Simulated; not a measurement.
# Sn2Ni6Y6, r2SCAN: a self-consistent calculation at fixed positions

Program: an electronic-structure code (development build), plane waves with its own PAW datasets. The cell is a known structure type with other elements put in, at an estimated volume. It was generated, and needn't be a real material.

## Input

Lengths are in Å, energies in eV and positions fractional. Keys for the starting density, mixing and convergence are left out.

```yaml
crystal:
  lattice:
    - [4.203809, 0.0, 0.0]
    - [2.101905, -5.185519, 0.0]
    - [0.0, 0.0, -13.345915]
  atoms:
    - { symbol: Sn, position: [0.0, 0.0, 0.0] }
    - { symbol: Sn, position: [0.0, 0.0, 0.5] }
    - { symbol: Ni, position: [0.6912, 0.6176, 0.75] }
    - { symbol: Ni, position: [0.3088, 0.3824, 0.25] }
    - { symbol: "Y", position: [0.0017, 0.9966, 0.75] }
    - { symbol: "Y", position: [0.9983, 0.0034, 0.25] }
    - { symbol: Ni, position: [0.5714, 0.8572, 0.9114] }
    - { symbol: Ni, position: [0.4286, 0.1428, 0.4114] }
    - { symbol: Ni, position: [0.4286, 0.1428, 0.0886] }
    - { symbol: Ni, position: [0.5714, 0.8572, 0.5886] }
    - { symbol: "Y", position: [0.289, 0.422, 0.8959] }
    - { symbol: "Y", position: [0.711, 0.578, 0.3959] }
    - { symbol: "Y", position: [0.711, 0.578, 0.1041] }
    - { symbol: "Y", position: [0.289, 0.422, 0.6041] }
kpoints:
  mp_grid: { grid: [5, 4, 2], shift: [0.0, 0.0, 0.0] }
magnetization:
  spin_polarized: false
scf:
  occupations: { method: fermi_dirac }
  lower_state_search: "off"
hamiltonian:
  pseudopotentials: { kind: paw }
  xc: r2scan
basis:
  ecutwfc: 500
```

## Result

- Free energy: -70314.1756 eV per cell, -5022.4411 eV per atom (its zero depends on the PAW datasets)
- Energy extrapolated to zero smearing: -70313.9729 eV per cell
- Valence electrons: 202
- k-points at the start of the run: 22
- Spin: not polarised

Electrons near each atom are the smooth valence density's integral over a sphere (radii in Å: Sn 1.40, Ni 1.38, Y 1.40). The spheres may overlap, only waves up to 11 Å⁻¹ are summed, and the values aren't ionic charges.

| Atom | Electrons |
|---|---|
| Sn 1 | 12.59 |
| Sn 2 | 12.59 |
| Ni 3 | 17.60 |
| Ni 4 | 17.60 |
| Y 5 | 8.83 |
| Y 6 | 8.83 |
| Ni 7 | 17.77 |
| Ni 8 | 17.77 |
| Ni 9 | 17.77 |
| Ni 10 | 17.77 |
| Y 11 | 8.81 |
| Y 12 | 8.81 |
| Y 13 | 8.81 |
| Y 14 | 8.81 |

Long-wave Fourier components of the smooth valence density, as its integral over the cell times exp(-iG·r), in electrons:

| h k l | d, Å | Re | Im |
|---|---|---|---|
| 0 0 2 | 6.673 | 11.9 | 0.00 |
| 0 1 0 | 5.186 | 26.8 | 0.00 |
| 0 1 1 | 4.833 | -39.6 | 0.00 |
| 0 1 -1 | 4.833 | 39.6 | 0.00 |
| 0 1 2 | 4.095 | 39.8 | 0.00 |
| 0 1 -2 | 4.095 | 39.8 | 0.00 |
| 1 0 0 | 3.896 | -38.9 | 0.00 |
| 1 1 0 | 3.896 | -38.9 | 0.00 |
| 1 0 1 | 3.740 | -26.2 | 0.00 |
| 1 0 -1 | 3.740 | 26.2 | 0.00 |
| 1 1 1 | 3.740 | 26.2 | 0.00 |
| 1 1 -1 | 3.740 | -26.2 | 0.00 |
| 0 1 3 | 3.376 | -14.9 | 0.00 |
| 0 1 -3 | 3.376 | 14.9 | 0.00 |

This state isn't known to be the ground state.
